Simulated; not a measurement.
# TiGe7O16, r2SCAN: a self-consistent calculation at fixed positions

Program: an electronic-structure code (development build), plane waves with its own PAW datasets. The cell is a crystal's, with a point defect. It was generated, and needn't be a real material.

## Input

Lengths are in Å, energies in eV and positions fractional. Keys for the starting density, mixing and convergence are left out.

```yaml
crystal:
  lattice:
    - [4.39312027, 4.39312027, 0.0]
    - [-4.39312027, 4.39312027, 0.0]
    - [0.0, 0.0, 5.79891875]
  atoms:
    - { symbol: Ti, position: [0.0, 0.0, 0.0], spin: 1.0 }
    - { symbol: Ge, position: [0.0, 0.0, 0.5] }
    - { symbol: Ge, position: [0.5, 0.5, 0.0] }
    - { symbol: Ge, position: [0.5, 0.5, 0.5] }
    - { symbol: Ge, position: [0.5, 0.0, 0.25] }
    - { symbol: Ge, position: [0.5, 0.0, 0.75] }
    - { symbol: Ge, position: [0.0, 0.5, 0.25] }
    - { symbol: Ge, position: [0.0, 0.5, 0.75] }
    - { symbol: O, position: [0.304, 0.0, 0.0] }
    - { symbol: O, position: [0.304, 0.0, 0.5] }
    - { symbol: O, position: [0.804, 0.5, 0.0] }
    - { symbol: O, position: [0.804, 0.5, 0.5] }
    - { symbol: O, position: [0.696, 0.0, 0.0] }
    - { symbol: O, position: [0.696, 0.0, 0.5] }
    - { symbol: O, position: [0.196, 0.5, 0.0] }
    - { symbol: O, position: [0.196, 0.5, 0.5] }
    - { symbol: O, position: [0.5, 0.696, 0.25] }
    - { symbol: O, position: [0.5, 0.696, 0.75] }
    - { symbol: O, position: [0.0, 0.196, 0.25] }
    - { symbol: O, position: [0.0, 0.196, 0.75] }
    - { symbol: O, position: [0.5, 0.304, 0.25] }
    - { symbol: O, position: [0.5, 0.304, 0.75] }
    - { symbol: O, position: [0.0, 0.804, 0.25] }
    - { symbol: O, position: [0.0, 0.804, 0.75] }
kpoints:
  mp_grid: { grid: [3, 3, 3], shift: [0.0, 0.0, 0.5] }
magnetization:
  spin_polarized: true
scf:
  occupations: { method: gaussian, width: 0.0604 }
hamiltonian:
  pseudopotentials: { kind: paw }
  xc: r2scan
basis:
  ecutwfc: 500
total_charge: -1
```

## Result

- Free energy: -41714.8060 eV per cell, -1738.1169 eV per atom (its zero depends on the PAW datasets)
- Energy extrapolated to zero smearing: -41714.8032 eV per cell
- Valence electrons: 207
- k-points at the start of the run: 8
- Spin: collinear

Electrons near each atom are the smooth valence density's integral over a sphere (radii in Å: Ti 1.40, Ge 1.40, O 0.95). The spheres may overlap, only waves up to 11 Å⁻¹ are summed, and the values aren't ionic charges. The spin moments are the program's own, from other spheres that don't overlap.

| Atom | Electrons | Spin moment, μB |
|---|---|---|
| Ti 1 | 12.70 | 0.46 |
| Ge 2 | 14.48 | 0.03 |
| Ge 3 | 14.44 | 0.00 |
| Ge 4 | 14.43 | 0.00 |
| Ge 5 | 14.44 | 0.00 |
| Ge 6 | 14.44 | 0.00 |
| Ge 7 | 14.44 | 0.01 |
| Ge 8 | 14.44 | 0.01 |
| O 9 | 5.89 | -0.01 |
| O 10 | 5.88 | 0.01 |
| O 11 | 5.87 | 0.00 |
| O 12 | 5.88 | 0.01 |
| O 13 | 5.89 | -0.01 |
| O 14 | 5.88 | 0.01 |
| O 15 | 5.87 | 0.00 |
| O 16 | 5.88 | 0.01 |
| O 17 | 5.88 | 0.00 |
| O 18 | 5.88 | 0.00 |
| O 19 | 5.89 | 0.00 |
| O 20 | 5.89 | 0.00 |
| O 21 | 5.88 | 0.00 |
| O 22 | 5.88 | 0.00 |
| O 23 | 5.89 | 0.00 |
| O 24 | 5.89 | 0.00 |

Long-wave Fourier components of the smooth valence density, as its integral over the cell times exp(-iG·r), in electrons:

| h k l | d, Å | Re | Im |
|---|---|---|---|
| 0 1 0 | 6.213 | -1.96 | 0.00 |
| 1 0 0 | 6.213 | -1.87 | 0.00 |
| 0 0 1 | 5.799 | -2.02 | 0.00 |
| 1 1 0 | 4.393 | -2.06 | 0.00 |
| 1 -1 0 | 4.393 | -2.06 | 0.00 |
| 0 1 1 | 4.239 | -2.04 | 0.00 |
| 0 1 -1 | 4.239 | -2.04 | 0.00 |
| 1 0 1 | 4.239 | -2.12 | 0.00 |
| 1 0 -1 | 4.239 | -2.12 | 0.00 |
| 1 1 1 | 3.502 | -2.16 | 0.00 |
| 1 1 -1 | 3.502 | -2.16 | 0.00 |
| 1 -1 1 | 3.502 | -2.16 | 0.00 |
| 1 -1 -1 | 3.502 | -2.16 | 0.00 |
| 0 2 0 | 3.106 | 82.5 | 0.00 |

This state isn't known to be the ground state.
